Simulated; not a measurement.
# H2Ta, PBE: a self-consistent calculation at fixed positions

Program: an electronic-structure code (development build), plane waves with its own PAW datasets. The cell is a known structure type with other elements put in, then strained and with its atoms displaced. It was generated, and needn't be a real material.

## Input

Lengths are in Å, energies in eV and positions fractional. Keys for the starting density, mixing and convergence are left out.

```yaml
crystal:
  lattice:
    - [-0.019581, 2.446728, 2.428538]
    - [2.463001, 0.001928, 2.407029]
    - [2.444071, 2.406288, 0.020858]
  atoms:
    - { symbol: H, position: [0.232407, 0.2503, 0.23815] }
    - { symbol: H, position: [0.724107, 0.771517, 0.737565] }
    - { symbol: Ta, position: [0.05183, 0.008532, 0.939666] }
kpoints:
  mp_grid: { grid: [6, 6, 6], shift: [0.0, 0.0, 0.0] }
magnetization:
  spin_polarized: false
scf:
  occupations: { method: fermi_dirac, width: 0.1142 }
  lower_state_search: "off"
hamiltonian:
  pseudopotentials: { kind: paw }
  xc: pbe
basis:
  ecutwfc: 420
```

## Result

- Free energy: -9963.6805 eV per cell, -3321.2268 eV per atom (its zero depends on the PAW datasets)
- Energy extrapolated to zero smearing: -9963.6538 eV per cell
- Valence electrons: 15
- k-points at the start of the run: 112
- Spin: not polarised

Electrons near each atom are the smooth valence density's integral over a sphere (radii in Å: H 0.66, Ta 1.40). The spheres may overlap, only waves up to 11 Å⁻¹ are summed, and the values aren't ionic charges.

| Atom | Electrons |
|---|---|
| H 1 | 0.69 |
| H 2 | 0.69 |
| Ta 3 | 11.03 |

Long-wave Fourier components of the smooth valence density, as its integral over the cell times exp(-iG·r), in electrons:

| h k l | d, Å | Re | Im |
|---|---|---|---|
| 1 0 0 | 2.839 | 5.69 | -1.98 |
| 1 1 1 | 2.809 | 5.91 | -0.02 |
| 0 1 0 | 2.805 | 6.03 | -0.32 |
| 0 0 1 | 2.777 | 5.43 | 2.19 |
| 0 1 1 | 2.463 | 3.63 | 1.62 |
| 1 0 1 | 2.425 | 3.81 | 0.02 |
| 1 1 0 | 2.407 | 3.40 | -1.89 |
| 1 -1 0 | 1.742 | 3.13 | -0.52 |
| 2 1 1 | 1.724 | 3.01 | -0.57 |
| 1 0 -1 | 1.722 | 2.58 | -1.52 |
| 1 2 1 | 1.722 | 3.14 | -0.08 |
| 1 1 2 | 1.715 | 2.92 | 1.03 |
| 0 1 -1 | 1.694 | 2.80 | -1.07 |
| 1 -1 -1 | 1.489 | 1.29 | -0.91 |

This state isn't known to be the ground state.
